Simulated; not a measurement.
# In3YbB, a composed functional +U: a self-consistent calculation at fixed positions

Program: an electronic-structure code (development build), plane waves with its own PAW datasets. The cell is a known structure type with other elements put in, at an estimated volume. It was generated, and needn't be a real material.

## Input

Lengths are in Å, energies in eV and positions fractional. Keys for the starting density, mixing and convergence are left out.

```yaml
crystal:
  lattice:
    - [4.590713, 0.0, 0.0]
    - [0.0, 4.590713, 0.0]
    - [0.0, 0.0, 4.590713]
  atoms:
    - { symbol: In, position: [0.0, 0.5, 0.5] }
    - { symbol: In, position: [0.5, 0.0, 0.5] }
    - { symbol: In, position: [0.5, 0.5, 0.0] }
    - { symbol: Yb, position: [0.0, 0.0, 0.0] }
    - { symbol: B, position: [0.5, 0.5, 0.5] }
kpoints:
  mp_grid: { grid: [4, 4, 4], shift: [0.5, 0.5, 0.5] }
magnetization:
  spin_polarized: false
scf:
  occupations: { method: fermi_dirac, width: 0.0273 }
hamiltonian:
  pseudopotentials: { kind: paw }
  xc: { exchange: r2scan, correlation: pbesol }
  hubbard:
    projectors: all-electron-ortho-atomic
    sites: [{ species: Yb, l: f, u_eff: 6.07 }]
basis:
  ecutwfc: 500
```

## Result

- Free energy: -30833.4957 eV per cell, -6166.6991 eV per atom (its zero depends on the PAW datasets)
- Energy extrapolated to zero smearing: -30833.4881 eV per cell
- Valence electrons: 66
- k-points at the start of the run: 32 (the crystal's symmetry wasn't imposed)
- Spin: not polarised

Electrons near each atom are the smooth valence density's integral over a sphere (radii in Å: In 1.40, Yb 1.40, B 1.15). The spheres may overlap, only waves up to 11 Å⁻¹ are summed, and the values aren't ionic charges.

| Atom | Electrons |
|---|---|
| In 1 | 11.66 |
| In 2 | 11.66 |
| In 3 | 11.66 |
| Yb 4 | 22.21 |
| B 5 | 2.94 |

Eigenvalues of the Hubbard occupation matrices (for one spin):

- Yb 4 4f: 0.98 0.98 0.98 1.00 1.00 1.00 1.00

Long-wave Fourier components of the smooth valence density, as its integral over the cell times exp(-iG·r), in electrons:

| h k l | d, Å | Re | Im |
|---|---|---|---|
| 0 0 1 | 4.591 | 7.75 | 0.00 |
| 0 1 0 | 4.591 | 7.75 | 0.00 |
| 1 0 0 | 4.591 | 7.75 | 0.00 |
| 0 1 1 | 3.246 | 10.8 | 0.00 |
| 0 1 -1 | 3.246 | 10.8 | 0.00 |
| 1 0 1 | 3.246 | 10.8 | 0.00 |
| 1 0 -1 | 3.246 | 10.8 | 0.00 |
| 1 1 0 | 3.246 | 10.8 | 0.00 |
| 1 -1 0 | 3.246 | 10.8 | 0.00 |
| 1 1 1 | 2.650 | 34.2 | 0.00 |
| 1 1 -1 | 2.650 | 34.2 | 0.00 |
| 1 -1 1 | 2.650 | 34.2 | 0.00 |
| 1 -1 -1 | 2.650 | 34.2 | 0.00 |
| 0 0 2 | 2.295 | 31.7 | 0.00 |

This state isn't known to be the ground state.
